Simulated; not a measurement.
# SrGa5Ge, r2SCAN: a self-consistent calculation at fixed positions

Program: an electronic-structure code (development build), plane waves with its own PAW datasets. The cell is a crystal's, with a point defect. It was generated, and needn't be a real material.

## Input

Lengths are in Å, energies in eV and positions fractional. Keys for the starting density, mixing and convergence are left out.

```yaml
crystal:
  lattice:
    - [5.269073, -0.019447, 0.10507]
    - [-0.019447, 5.474891, -0.112269]
    - [0.10507, -0.112269, 5.016163]
  atoms:
    - { symbol: Sr, position: [0.94886, 0.966289, 0.02272] }
    - { symbol: Ga, position: [0.496243, 0.52443, 0.193662] }
    - { symbol: Ga, position: [0.515604, 0.532594, 0.78102] }
    - { symbol: Ga, position: [0.204274, 0.498335, 0.494523] }
    - { symbol: Ga, position: [0.81123, 0.496199, 0.514893] }
    - { symbol: Ga, position: [0.502449, 0.228771, 0.489883] }
    - { symbol: Ge, position: [0.529619, 0.813662, 0.525325] }
kpoints:
  mp_grid: { grid: [4, 4, 4], shift: [0.0, 0.0, 0.0] }
magnetization:
  spin_polarized: false
scf:
  occupations: { method: fermi_dirac, width: 0.0173 }
  lower_state_search: "off"
hamiltonian:
  pseudopotentials: { kind: paw }
  xc: r2scan
basis:
  ecutwfc: 500
```

## Result

- Free energy: -26801.7831 eV per cell, -3828.8262 eV per atom (its zero depends on the PAW datasets)
- Energy extrapolated to zero smearing: -26801.7826 eV per cell
- Valence electrons: 89
- k-points at the start of the run: 36
- Spin: not polarised

Electrons near each atom are the smooth valence density's integral over a sphere (radii in Å: Sr 1.40, Ga 1.40, Ge 1.40). The spheres may overlap, only waves up to 11 Å⁻¹ are summed, and the values aren't ionic charges.

| Atom | Electrons |
|---|---|
| Sr 1 | 7.90 |
| Ga 2 | 13.20 |
| Ga 3 | 13.75 |
| Ga 4 | 13.23 |
| Ga 5 | 13.33 |
| Ga 6 | 13.07 |
| Ge 7 | 13.85 |

Long-wave Fourier components of the smooth valence density, as its integral over the cell times exp(-iG·r), in electrons:

| h k l | d, Å | Re | Im |
|---|---|---|---|
| 0 1 0 | 5.471 | -32.1 | 5.24 |
| 1 0 0 | 5.266 | -31.7 | 5.23 |
| 0 0 1 | 5.010 | -32.5 | 1.33 |
| 1 -1 0 | 3.805 | 15.3 | 4.59 |
| 1 1 0 | 3.783 | 11.0 | -0.15 |
| 0 1 -1 | 3.776 | 17.5 | 3.88 |
| 1 0 1 | 3.705 | 11.2 | -1.81 |
| 0 1 1 | 3.619 | 11.9 | 1.50 |
| 1 0 -1 | 3.558 | 15.7 | 1.99 |
| 1 -1 1 | 3.120 | 19.0 | -0.22 |
| 1 1 -1 | 3.019 | 16.2 | 1.61 |
| 1 1 1 | 3.018 | 26.0 | -1.39 |
| 1 -1 -1 | 2.947 | 19.0 | 1.07 |
| 0 2 0 | 2.736 | 22.5 | 0.59 |

This state isn't known to be the ground state.
